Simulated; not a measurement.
# CuO6TeBa, revPBE: a self-consistent calculation at fixed positions

Program: an electronic-structure code (development build), plane waves with its own PAW datasets. The cell is a crystal's, with a point defect. It was generated, and needn't be a real material.

## Input

Lengths are in Å, energies in eV and positions fractional. Keys for the starting density, mixing and convergence are left out.

```yaml
crystal:
  lattice:
    - [-0.164601, 5.666053, -0.102986]
    - [5.61412, -0.164601, -0.120287]
    - [2.817742, 2.830334, -4.411895]
  atoms:
    - { symbol: Cu, position: [0.018372, 0.003016, 0.98274] }
    - { symbol: O, position: [0.243069, 0.286281, 0.984725] }
    - { symbol: O, position: [0.268223, 0.752873, 0.003659] }
    - { symbol: O, position: [0.752437, 0.742164, 0.994452] }
    - { symbol: O, position: [0.727367, 0.237067, 0.010531] }
    - { symbol: Te, position: [0.48941, 0.494568, 0.004315] }
    - { symbol: O, position: [0.271001, 0.258929, 0.455669] }
    - { symbol: O, position: [0.717731, 0.707741, 0.569906] }
    - { symbol: Ba, position: [0.745764, 0.240845, 0.499086] }
kpoints:
  mp_grid: { grid: [4, 4, 4], shift: [0.5, 0.5, 0.0] }
magnetization:
  spin_polarized: false
scf:
  occupations: { method: gaussian, width: 0.0643 }
  lower_state_search: "off"
hamiltonian:
  pseudopotentials: { kind: paw }
  xc: revpbe
basis:
  ecutwfc: 420
```

## Result

- Free energy: -22976.8530 eV per cell, -2552.9837 eV per atom (its zero depends on the PAW datasets)
- Energy extrapolated to zero smearing: -22976.8331 eV per cell
- Valence electrons: 81
- k-points at the start of the run: 32
- Spin: not polarised

Electrons near each atom are the smooth valence density's integral over a sphere (radii in Å: Cu 1.40, O 0.95, Te 1.40, Ba 1.40). The spheres may overlap, only waves up to 11 Å⁻¹ are summed, and the values aren't ionic charges.

| Atom | Electrons |
|---|---|
| Cu 1 | 18.43 |
| O 2 | 5.71 |
| O 3 | 5.64 |
| O 4 | 5.63 |
| O 5 | 5.53 |
| Te 6 | 15.30 |
| O 7 | 5.61 |
| O 8 | 5.65 |
| Ba 9 | 7.38 |

Long-wave Fourier components of the smooth valence density, as its integral over the cell times exp(-iG·r), in electrons:

| h k l | d, Å | Re | Im |
|---|---|---|---|
| 1 0 1 | 4.810 | 2.08 | -6.61 |
| 0 1 1 | 4.792 | 0.99 | 7.52 |
| 1 0 0 | 4.642 | 1.41 | 3.19 |
| 0 1 0 | 4.600 | 2.21 | -6.66 |
| 0 0 1 | 4.295 | 33.1 | 2.42 |
| 1 -1 0 | 4.104 | 31.9 | -0.48 |
| 1 1 1 | 3.867 | 31.6 | 0.65 |
| 1 -1 -1 | 2.974 | 18.1 | -2.50 |
| 1 -1 1 | 2.960 | 18.1 | 3.39 |
| 1 1 2 | 2.959 | 18.3 | 1.21 |
| 2 0 1 | 2.828 | 17.3 | -1.36 |
| 0 2 1 | 2.801 | 17.3 | 3.60 |
| 1 1 0 | 2.795 | 17.2 | -0.87 |
| 0 1 2 | 2.597 | 8.99 | 0.00 |

This state isn't known to be the ground state.
